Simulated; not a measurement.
# GaO2Cu, r2SCAN: a self-consistent calculation at fixed positions

Program: an electronic-structure code (development build), plane waves with its own PAW datasets. The cell matches entry 1537363 of the Crystallography Open Database, at 1.036 times its volume per atom.

## Input

Lengths are in Å, energies in eV and positions fractional. Keys for the starting density, mixing and convergence are left out.

```yaml
crystal:
  lattice:
    - [0.777365, -1.379597, -2.622376]
    - [0.0, 1.583535, -2.622376]
    - [5.258715, 1.379597, 2.622376]
  atoms:
    - { symbol: Ga, position: [0.5, 0.5, 0.5] }
    - { symbol: O, position: [0.11, 0.11, 0.33] }
    - { symbol: O, position: [0.89, 0.89, 0.67] }
    - { symbol: Cu, position: [0.0, 0.0, 0.0] }
kpoints:
  mp_grid: { grid: [7, 7, 3], shift: [0.5, 0.5, 0.0] }
magnetization:
  spin_polarized: false
scf:
  occupations: { method: fermi_dirac }
  lower_state_search: "off"
hamiltonian:
  pseudopotentials: { kind: paw }
  xc: r2scan
basis:
  ecutwfc: 500
```

## Result

- Free energy: -11559.3793 eV per cell, -2889.8448 eV per atom (its zero depends on the PAW datasets)
- Energy extrapolated to zero smearing: -11559.3792 eV per cell
- Valence electrons: 44
- k-points at the start of the run: 44
- Spin: not polarised

Electrons near each atom are the smooth valence density's integral over a sphere (radii in Å: Ga 1.40, O 0.95, Cu 1.40). The spheres may overlap, only waves up to 11 Å⁻¹ are summed, and the values aren't ionic charges.

| Atom | Electrons |
|---|---|
| Ga 1 | 12.61 |
| O 2 | 5.78 |
| O 3 | 5.78 |
| Cu 4 | 18.68 |

Long-wave Fourier components of the smooth valence density, as its integral over the cell times exp(-iG·r), in electrons:

| h k l | d, Å | Re | Im |
|---|---|---|---|
| 0 0 1 | 5.771 | 0.69 | 0.00 |
| 0 0 2 | 2.886 | 18.5 | 0.00 |
| 1 0 0 | 2.622 | 11.5 | 0.00 |
| 1 1 -1 | 2.622 | 11.5 | 0.00 |
| 0 1 0 | 2.622 | 11.5 | 0.00 |
| 1 0 -1 | 2.537 | 23.0 | 0.00 |
| 1 1 0 | 2.537 | 23.0 | 0.00 |
| 0 1 -1 | 2.537 | 23.0 | 0.00 |
| 1 0 1 | 2.262 | 13.6 | 0.00 |
| 0 1 1 | 2.262 | 13.6 | 0.00 |
| 1 1 -2 | 2.262 | 13.6 | 0.00 |
| 1 0 -2 | 2.106 | -1.56 | 0.00 |
| 0 1 -2 | 2.106 | -1.56 | 0.00 |
| 1 1 1 | 2.106 | -1.56 | 0.00 |

This state isn't known to be the ground state.
